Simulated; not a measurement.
# Sn4Fe2, PBEsol: a self-consistent calculation at fixed positions

Program: an electronic-structure code (development build), plane waves with its own PAW datasets. The cell matches entry 8102963 of the Crystallography Open Database, at 0.996 times its volume per atom.

## Input

Lengths are in Å, energies in eV and positions fractional. Keys for the starting density, mixing and convergence are left out.

```yaml
crystal:
  lattice:
    - [0.0, 0.0, 5.311954]
    - [3.26156, -3.26156, 2.655977]
    - [3.26156, 3.26156, -2.655977]
  atoms:
    - { symbol: Sn, position: [0.66112, 0.5, 0.82224] }
    - { symbol: Sn, position: [0.16112, 0.17776, 0.5] }
    - { symbol: Sn, position: [0.33888, 0.5, 0.17776] }
    - { symbol: Sn, position: [0.83888, 0.82224, 0.5] }
    - { symbol: Fe, position: [0.25, 0.0, 0.0] }
    - { symbol: Fe, position: [0.75, 0.0, 0.0] }
kpoints:
  mp_grid: { grid: [5, 4, 4], shift: [0.0, 0.5, 0.5] }
magnetization:
  spin_polarized: false
scf:
  occupations: { method: fermi_dirac }
  lower_state_search: "off"
hamiltonian:
  pseudopotentials: { kind: paw }
  xc: pbesol
basis:
  ecutwfc: 420
```

## Result

- Free energy: -32696.6759 eV per cell, -5449.4460 eV per atom (its zero depends on the PAW datasets)
- Energy extrapolated to zero smearing: -32696.5508 eV per cell
- Valence electrons: 88
- k-points at the start of the run: 26
- Spin: not polarised

Electrons near each atom are the smooth valence density's integral over a sphere (radii in Å: Sn 1.40, Fe 1.40). The spheres may overlap, only waves up to 11 Å⁻¹ are summed, and the values aren't ionic charges.

| Atom | Electrons |
|---|---|
| Sn 1 | 12.30 |
| Sn 2 | 12.30 |
| Sn 3 | 12.30 |
| Sn 4 | 12.30 |
| Fe 5 | 15.72 |
| Fe 6 | 15.72 |

Long-wave Fourier components of the smooth valence density, as its integral over the cell times exp(-iG·r), in electrons:

| h k l | d, Å | Re | Im |
|---|---|---|---|
| 0 0 1 | 4.612 | 15.4 | 0.00 |
| 0 1 0 | 4.612 | 15.4 | 0.00 |
| 0 1 -1 | 3.262 | 8.79 | 0.00 |
| 0 1 1 | 3.262 | 8.79 | 0.00 |
| 2 1 -1 | 2.656 | 7.84 | 0.00 |
| 1 0 1 | 2.557 | -21.3 | 0.00 |
| 1 0 -2 | 2.557 | 21.3 | 0.00 |
| 1 1 -2 | 2.557 | -21.3 | 0.00 |
| 1 2 -1 | 2.557 | 21.3 | 0.00 |
| 1 -1 -1 | 2.557 | -21.3 | 0.00 |
| 1 1 1 | 2.557 | 21.3 | 0.00 |
| 1 2 0 | 2.557 | -21.3 | 0.00 |
| 1 -1 0 | 2.557 | 21.3 | 0.00 |
| 0 0 2 | 2.306 | 23.7 | 0.00 |

This state isn't known to be the ground state.
